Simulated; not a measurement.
# N2Hf2I2, r2SCAN: a self-consistent calculation at fixed positions

Program: an electronic-structure code (development build), plane waves with its own PAW datasets. The cell is a known structure type with other elements put in, then strained and with its atoms displaced. It was generated, and needn't be a real material.

## Input

Lengths are in Å, energies in eV and positions fractional. Keys for the starting density, mixing and convergence are left out.

```yaml
crystal:
  lattice:
    - [4.117305, -0.064677, 0.065207]
    - [-0.057686, 3.59822, 0.047887]
    - [0.148167, 0.121999, 9.561498]
  atoms:
    - { symbol: "N", position: [0.013331, 0.997701, 0.955253] }
    - { symbol: "N", position: [0.492979, 0.513003, 0.025232] }
    - { symbol: Hf, position: [0.990505, 0.459755, 0.068148] }
    - { symbol: Hf, position: [0.486019, 0.997948, 0.916028] }
    - { symbol: I, position: [0.007129, 0.012511, 0.321672] }
    - { symbol: I, position: [0.490799, 0.506511, 0.69062] }
kpoints:
  mp_grid: { grid: [5, 5, 2], shift: [0.5, 0.5, 0.0] }
magnetization:
  spin_polarized: false
scf:
  occupations: { method: fermi_dirac, width: 0.0414 }
  lower_state_search: "off"
hamiltonian:
  pseudopotentials: { kind: paw }
  xc: r2scan
basis:
  ecutwfc: 500
```

## Result

- Free energy: -47300.9286 eV per cell, -7883.4881 eV per atom (its zero depends on the PAW datasets)
- Energy extrapolated to zero smearing: -47300.9286 eV per cell
- Valence electrons: 96
- k-points at the start of the run: 26
- Spin: not polarised

Electrons near each atom are the smooth valence density's integral over a sphere (radii in Å: N 1.02, Hf 1.40, I 1.40). The spheres may overlap, only waves up to 11 Å⁻¹ are summed, and the values aren't ionic charges.

| Atom | Electrons |
|---|---|
| N 1 | 5.21 |
| N 2 | 5.19 |
| Hf 3 | 24.39 |
| Hf 4 | 24.59 |
| I 5 | 15.14 |
| I 6 | 15.23 |

Long-wave Fourier components of the smooth valence density, as its integral over the cell times exp(-iG·r), in electrons:

| h k l | d, Å | Re | Im |
|---|---|---|---|
| 0 0 1 | 9.555 | 40.4 | 3.23 |
| 0 0 2 | 4.778 | 14.3 | 4.95 |
| 1 0 0 | 4.114 | -0.01 | -2.45 |
| 1 0 1 | 3.823 | 1.53 | -38.9 |
| 1 0 -1 | 3.736 | -1.64 | 37.5 |
| 0 1 0 | 3.596 | 0.61 | -4.64 |
| 0 1 1 | 3.396 | -4.40 | -5.39 |
| 0 1 -1 | 3.336 | 2.07 | -1.61 |
| 0 0 3 | 3.185 | 30.7 | -0.48 |
| 1 0 2 | 3.168 | 5.98 | -10.4 |
| 1 0 -2 | 3.069 | 1.44 | 10.8 |
| 0 1 2 | 2.911 | -4.08 | 42.3 |
| 0 1 -2 | 2.837 | 0.81 | -45.8 |
| 1 -1 0 | 2.752 | -7.14 | 3.27 |

This state isn't known to be the ground state.
